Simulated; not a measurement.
# Li2Se, r2SCAN: a self-consistent calculation at fixed positions

Program: an electronic-structure code (development build), plane waves with its own PAW datasets. The cell is strained, with displaced atoms. It was generated, and needn't be a real material.

## Input

Lengths are in Å, energies in eV and positions fractional. Keys for the starting density, mixing and convergence are left out.

```yaml
crystal:
  lattice:
    - [-0.000663, 3.041593, 3.040194]
    - [3.04118, -0.001827, 3.041357]
    - [3.041112, 3.042689, -0.00176]
  atoms:
    - { symbol: Li, position: [0.328345, 0.106017, 0.232577] }
    - { symbol: Li, position: [0.721493, 0.777483, 0.790477] }
    - { symbol: Se, position: [0.963672, 0.985465, 0.065939] }
kpoints:
  mp_grid: { grid: [5, 5, 5], shift: [0.0, 0.0, 0.0] }
magnetization:
  spin_polarized: false
scf:
  occupations: { method: fermi_dirac }
  lower_state_search: "off"
hamiltonian:
  pseudopotentials: { kind: paw }
  xc: r2scan
basis:
  ecutwfc: 500
```

## Result

- Free energy: -5892.1526 eV per cell, -1964.0509 eV per atom (its zero depends on the PAW datasets)
- Energy extrapolated to zero smearing: -5892.1526 eV per cell
- Valence electrons: 22
- k-points at the start of the run: 63
- Spin: not polarised

Electrons near each atom are the smooth valence density's integral over a sphere (radii in Å: Li 1.40, Se 1.40). The spheres may overlap, only waves up to 11 Å⁻¹ are summed, and the values aren't ionic charges.

| Atom | Electrons |
|---|---|
| Li 1 | 2.90 |
| Li 2 | 2.73 |
| Se 3 | 15.17 |

Long-wave Fourier components of the smooth valence density, as its integral over the cell times exp(-iG·r), in electrons:

| h k l | d, Å | Re | Im |
|---|---|---|---|
| 0 1 0 | 3.514 | 13.9 | 1.83 |
| 0 0 1 | 3.514 | 11.8 | -4.94 |
| 1 0 0 | 3.512 | 10.5 | 2.97 |
| 1 1 1 | 3.511 | 10.6 | -1.36 |
| 1 0 1 | 3.043 | 7.32 | -1.22 |
| 1 1 0 | 3.042 | 6.96 | 2.74 |
| 0 1 1 | 3.042 | 7.85 | -4.33 |
| 0 1 -1 | 2.152 | 9.95 | 5.29 |
| 1 -1 0 | 2.151 | 9.94 | 0.14 |
| 1 1 2 | 2.151 | 9.83 | -3.85 |
| 1 0 -1 | 2.151 | 9.30 | 4.73 |
| 1 2 1 | 2.151 | 9.92 | 0.88 |
| 2 1 1 | 2.150 | 11.2 | 1.03 |
| 1 -1 1 | 1.835 | 5.25 | -0.91 |

This state isn't known to be the ground state.
